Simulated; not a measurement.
# RuNaO2, a composed functional: a self-consistent calculation at fixed positions

Program: an electronic-structure code (development build), plane waves with its own PAW datasets. The cell matches entry 4343904 of the Crystallography Open Database, at 0.999 times its volume per atom.

## Input

Lengths are in Å, energies in eV and positions fractional. Keys for the starting density, mixing and convergence are left out.

```yaml
crystal:
  lattice:
    - [1.508489, 2.612779, 0.0]
    - [-1.508489, 2.612779, 0.0]
    - [0.0, -1.741849, 5.495041]
  atoms:
    - { symbol: Ru, position: [0.5, 0.5, 0.5] }
    - { symbol: Na, position: [0.0, 0.0, 0.0] }
    - { symbol: O, position: [0.235, 0.235, 0.705] }
    - { symbol: O, position: [0.765, 0.765, 0.295] }
kpoints:
  mp_grid: { grid: [7, 7, 4], shift: [0.0, 0.0, 0.5] }
magnetization:
  spin_polarized: false
scf:
  occupations: { method: gaussian, width: 0.0108 }
  lower_state_search: "off"
hamiltonian:
  pseudopotentials: { kind: paw }
  xc: { exchange: r2scan, correlation: pbesol }
basis:
  ecutwfc: 500
```

## Result

- Free energy: -8528.7395 eV per cell, -2132.1849 eV per atom (its zero depends on the PAW datasets)
- Energy extrapolated to zero smearing: -8528.7392 eV per cell
- Valence electrons: 37
- k-points at the start of the run: 56
- Spin: not polarised

Electrons near each atom are the smooth valence density's integral over a sphere (radii in Å: Ru 1.40, Na 1.40, O 0.95). The spheres may overlap, only waves up to 11 Å⁻¹ are summed, and the values aren't ionic charges.

| Atom | Electrons |
|---|---|
| Ru 1 | 15.44 |
| Na 2 | 8.48 |
| O 3 | 5.76 |
| O 4 | 5.76 |

Long-wave Fourier components of the smooth valence density, as its integral over the cell times exp(-iG·r), in electrons:

| h k l | d, Å | Re | Im |
|---|---|---|---|
| 0 0 1 | 5.495 | -8.57 | 0.00 |
| 0 0 2 | 2.748 | 7.99 | 0.00 |
| 0 1 0 | 2.581 | -1.27 | 0.00 |
| 1 0 0 | 2.581 | -1.27 | 0.00 |
| 1 1 -1 | 2.581 | -1.27 | 0.00 |
| 0 1 -1 | 2.491 | 6.40 | 0.00 |
| 1 0 -1 | 2.491 | 6.40 | 0.00 |
| 1 1 0 | 2.491 | 6.41 | 0.00 |
| 0 1 1 | 2.207 | 18.9 | 0.00 |
| 1 0 1 | 2.207 | 18.9 | 0.00 |
| 1 1 -2 | 2.207 | 18.9 | 0.00 |
| 0 1 -2 | 2.048 | 2.12 | 0.00 |
| 1 0 -2 | 2.048 | 2.12 | 0.00 |
| 1 1 1 | 2.048 | 2.12 | 0.00 |

This state isn't known to be the ground state.
